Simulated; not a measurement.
# Fe2C2O6, LDA +U: a self-consistent calculation at fixed positions

Program: an electronic-structure code (development build), plane waves with its own PAW datasets. The cell matches entry 9014204 of the Crystallography Open Database, at 1.045 times its volume per atom.

## Input

Lengths are in Å, energies in eV and positions fractional. Keys for the starting density, mixing and convergence are left out.

```yaml
crystal:
  lattice:
    - [2.21135042, 1.27672758, 4.26912412]
    - [-2.21135042, 1.27672758, 4.26912412]
    - [0.0, -2.55344501, 4.26912412]
  atoms:
    - { symbol: Fe, position: [0.0, 0.0, 0.0] }
    - { symbol: Fe, position: [0.5, 0.5, 0.5] }
    - { symbol: C, position: [0.25, 0.25, 0.25] }
    - { symbol: C, position: [0.75, 0.75, 0.75] }
    - { symbol: O, position: [0.5401, 0.9599, 0.25] }
    - { symbol: O, position: [0.25, 0.5401, 0.9599] }
    - { symbol: O, position: [0.9599, 0.25, 0.5401] }
    - { symbol: O, position: [0.4599, 0.0401, 0.75] }
    - { symbol: O, position: [0.75, 0.4599, 0.0401] }
    - { symbol: O, position: [0.0401, 0.75, 0.4599] }
kpoints:
  mp_grid: { grid: [5, 5, 5], shift: [0.0, 0.0, 0.0] }
magnetization:
  spin_polarized: true
scf:
  occupations: { method: fermi_dirac }
hamiltonian:
  pseudopotentials: { kind: paw }
  xc: lda
  hubbard:
    projectors: all-electron-ortho-atomic
    sites: [{ species: Fe, l: d, u_eff: 3.84 }]
basis:
  ecutwfc: 420
```

## Result

- Free energy: -12650.0444 eV per cell, -1265.0044 eV per atom (its zero depends on the PAW datasets)
- Energy extrapolated to zero smearing: -12650.0444 eV per cell
- Valence electrons: 76
- k-points at the start of the run: 19
- Spin: collinear, with every site's spin moment under 0.01 μB

Electrons near each atom are the smooth valence density's integral over a sphere (radii in Å: Fe 1.40, C 1.06, O 0.95). The spheres may overlap, only waves up to 11 Å⁻¹ are summed, and the values aren't ionic charges.

| Atom | Electrons |
|---|---|
| Fe 1 | 17.18 |
| Fe 2 | 17.18 |
| C 3 | 6.01 |
| C 4 | 6.01 |
| O 5 | 6.05 |
| O 6 | 6.05 |
| O 7 | 6.05 |
| O 8 | 6.05 |
| O 9 | 6.05 |
| O 10 | 6.05 |

Long-wave Fourier components of the smooth valence density, as its integral over the cell times exp(-iG·r), in electrons:

| h k l | d, Å | Re | Im |
|---|---|---|---|
| 0 1 1 | 3.287 | 14.9 | 0.00 |
| 1 0 1 | 3.287 | 14.9 | 0.00 |
| 1 1 0 | 3.287 | 14.9 | 0.00 |
| 1 1 2 | 2.457 | 27.0 | 0.00 |
| 1 2 1 | 2.457 | 27.0 | 0.00 |
| 2 1 1 | 2.457 | 27.0 | 0.00 |
| 1 -1 0 | 2.211 | 11.8 | 0.00 |
| 0 1 -1 | 2.211 | 11.8 | 0.00 |
| 1 0 -1 | 2.211 | 11.8 | 0.00 |
| 2 2 2 | 2.135 | -4.23 | 0.00 |
| 0 2 1 | 1.964 | 14.2 | 0.00 |
| 1 2 0 | 1.964 | -14.2 | 0.00 |
| 2 0 1 | 1.964 | -14.2 | 0.00 |
| 2 1 0 | 1.964 | 14.2 | 0.00 |

This state isn't known to be the ground state.
